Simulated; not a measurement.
# Hg4In4S8, r2SCAN: a self-consistent calculation at fixed positions

Program: an electronic-structure code (development build), plane waves with its own PAW datasets. The cell is a known structure type with other elements put in, at an estimated volume. It was generated, and needn't be a real material.

## Input

Lengths are in Å, energies in eV and positions fractional. Keys for the starting density, mixing and convergence are left out.

```yaml
crystal:
  lattice:
    - [4.021386, 0.0, 0.0]
    - [0.0, 13.740608, 0.0]
    - [0.0, 0.0, 6.994751]
  atoms:
    - { symbol: Hg, position: [0.0, 0.35912, 0.57091] }
    - { symbol: Hg, position: [0.0, 0.64088, 0.07091] }
    - { symbol: Hg, position: [0.0, 0.14896, 0.23694] }
    - { symbol: Hg, position: [0.0, 0.85104, 0.73694] }
    - { symbol: In, position: [0.5, 0.39795, 0.0728] }
    - { symbol: In, position: [0.5, 0.60205, 0.5728] }
    - { symbol: In, position: [0.5, 0.109, 0.74947] }
    - { symbol: In, position: [0.5, 0.891, 0.24947] }
    - { symbol: S, position: [0.0, 0.5164, 0.2971] }
    - { symbol: S, position: [0.0, 0.4836, 0.7971] }
    - { symbol: S, position: [0.0, 0.2372, 0.9681] }
    - { symbol: S, position: [0.0, 0.7628, 0.4681] }
    - { symbol: S, position: [0.5, 0.278, 0.4599] }
    - { symbol: S, position: [0.5, 0.722, 0.9599] }
    - { symbol: S, position: [0.0, 0.0318, 0.459] }
    - { symbol: S, position: [0.0, 0.9682, 0.959] }
kpoints:
  mp_grid: { grid: [5, 2, 3], shift: [0.5, 0.0, 0.5] }
magnetization:
  spin_polarized: false
scf:
  occupations: { method: fermi_dirac, width: 0.0251 }
  lower_state_search: "off"
hamiltonian:
  pseudopotentials: { kind: paw }
  xc: r2scan
basis:
  ecutwfc: 500
```

## Result

- Free energy: -85008.2342 eV per cell, -5313.0146 eV per atom (its zero depends on the PAW datasets)
- Energy extrapolated to zero smearing: -85008.2277 eV per cell
- Valence electrons: 180
- k-points at the start of the run: 12
- Spin: not polarised

Electrons near each atom are the smooth valence density's integral over a sphere (radii in Å: Hg 1.40, In 1.40, S 1.32). The spheres may overlap, only waves up to 11 Å⁻¹ are summed, and the values aren't ionic charges.

| Atom | Electrons |
|---|---|
| Hg 1 | 18.77 |
| Hg 2 | 18.77 |
| Hg 3 | 18.84 |
| Hg 4 | 18.84 |
| In 5 | 11.14 |
| In 6 | 11.14 |
| In 7 | 11.15 |
| In 8 | 11.15 |
| S 9 | 5.32 |
| S 10 | 5.32 |
| S 11 | 5.35 |
| S 12 | 5.35 |
| S 13 | 5.35 |
| S 14 | 5.35 |
| S 15 | 5.36 |
| S 16 | 5.36 |

Long-wave Fourier components of the smooth valence density, as its integral over the cell times exp(-iG·r), in electrons:

| h k l | d, Å | Re | Im |
|---|---|---|---|
| 0 1 0 | 13.741 | -3.50 | 0.00 |
| 0 2 0 | 6.870 | -7.08 | 0.00 |
| 0 1 1 | 6.234 | -8.34 | 11.9 |
| 0 1 -1 | 6.234 | 8.34 | 11.9 |
| 0 2 1 | 4.901 | -18.1 | -14.5 |
| 0 2 -1 | 4.901 | 18.1 | -14.5 |
| 0 3 0 | 4.580 | -3.10 | 0.00 |
| 1 0 0 | 4.021 | 38.7 | 0.00 |
| 1 1 0 | 3.860 | 1.05 | 0.00 |
| 1 -1 0 | 3.860 | 1.05 | 0.00 |
| 0 3 1 | 3.832 | 6.08 | 0.83 |
| 0 3 -1 | 3.832 | -6.08 | 0.83 |
| 0 0 2 | 3.497 | -4.39 | -27.0 |
| 1 2 0 | 3.471 | -9.63 | 0.00 |

This state isn't known to be the ground state.
